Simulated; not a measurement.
# La2S4Sc2O2, a composed functional: a self-consistent calculation at fixed positions

Program: an electronic-structure code (development build), plane waves with its own PAW datasets. The cell is a known structure type with other elements put in, at an estimated volume. It was generated, and needn't be a real material.

## Input

Lengths are in Å, energies in eV and positions fractional. Keys for the starting density, mixing and convergence are left out.

```yaml
crystal:
  lattice:
    - [0.0, 3.903597, 0.0]
    - [5.882922, -1.951799, 0.0]
    - [0.02836, 0.0, -8.475107]
  atoms:
    - { symbol: La, position: [0.23032, 0.46064, 0.80207] }
    - { symbol: La, position: [0.76968, 0.53936, 0.19793] }
    - { symbol: S, position: [0.95307, 0.90614, 0.80056] }
    - { symbol: S, position: [0.04693, 0.09386, 0.19944] }
    - { symbol: S, position: [0.64068, 0.28136, 0.53517] }
    - { symbol: S, position: [0.35932, 0.71864, 0.46483] }
    - { symbol: Sc, position: [0.5, 0.0, 0.0] }
    - { symbol: Sc, position: [0.0, 0.0, 0.5] }
    - { symbol: O, position: [0.6629, 0.3258, 0.9418] }
    - { symbol: O, position: [0.3371, 0.6742, 0.0582] }
kpoints:
  mp_grid: { grid: [5, 3, 2], shift: [0.5, 0.0, 0.5] }
magnetization:
  spin_polarized: false
scf:
  occupations: { method: methfessel_paxton, width: 0.2691 }
  lower_state_search: "off"
hamiltonian:
  pseudopotentials: { kind: paw }
  xc:
    exchange: { pbe: { weight: 1.0, kappa: 0.714, mu: 0.186 } }
    correlation: { pbe: { weight: 1.0, beta: 0.0666 } }
basis:
  ecutwfc: 420
```

## Result

- Free energy: -21409.0479 eV per cell, -2140.9048 eV per atom (its zero depends on the PAW datasets)
- Energy extrapolated to zero smearing: -21409.0483 eV per cell
- Valence electrons: 80
- k-points at the start of the run: 15
- Spin: not polarised

Electrons near each atom are the smooth valence density's integral over a sphere (radii in Å: La 1.40, S 1.32, Sc 1.40, O 0.95). The spheres may overlap, only waves up to 11 Å⁻¹ are summed, and the values aren't ionic charges.

| Atom | Electrons |
|---|---|
| La 1 | 8.15 |
| La 2 | 8.15 |
| S 3 | 5.38 |
| S 4 | 5.38 |
| S 5 | 5.35 |
| S 6 | 5.35 |
| Sc 7 | 9.97 |
| Sc 8 | 9.58 |
| O 9 | 5.71 |
| O 10 | 5.71 |

Long-wave Fourier components of the smooth valence density, as its integral over the cell times exp(-iG·r), in electrons:

| h k l | d, Å | Re | Im |
|---|---|---|---|
| 0 0 1 | 8.475 | 9.61 | 0.00 |
| 0 1 0 | 5.883 | 3.78 | 0.00 |
| 0 1 1 | 4.840 | -1.06 | 0.00 |
| 0 1 -1 | 4.825 | -9.02 | 0.00 |
| 0 0 2 | 4.238 | 14.7 | 0.00 |
| 1 -1 0 | 3.705 | -1.73 | 0.00 |
| 1 0 0 | 3.705 | -1.73 | 0.00 |
| 0 1 2 | 3.444 | 14.9 | 0.00 |
| 0 1 -2 | 3.433 | 10.3 | 0.00 |
| 1 -1 -1 | 3.396 | -8.96 | 0.00 |
| 1 0 1 | 3.396 | -8.96 | 0.00 |
| 1 0 -1 | 3.393 | -15.4 | 0.00 |
| 1 -1 1 | 3.393 | -15.4 | 0.00 |
| 0 2 0 | 2.941 | 11.2 | 0.00 |

This state isn't known to be the ground state.
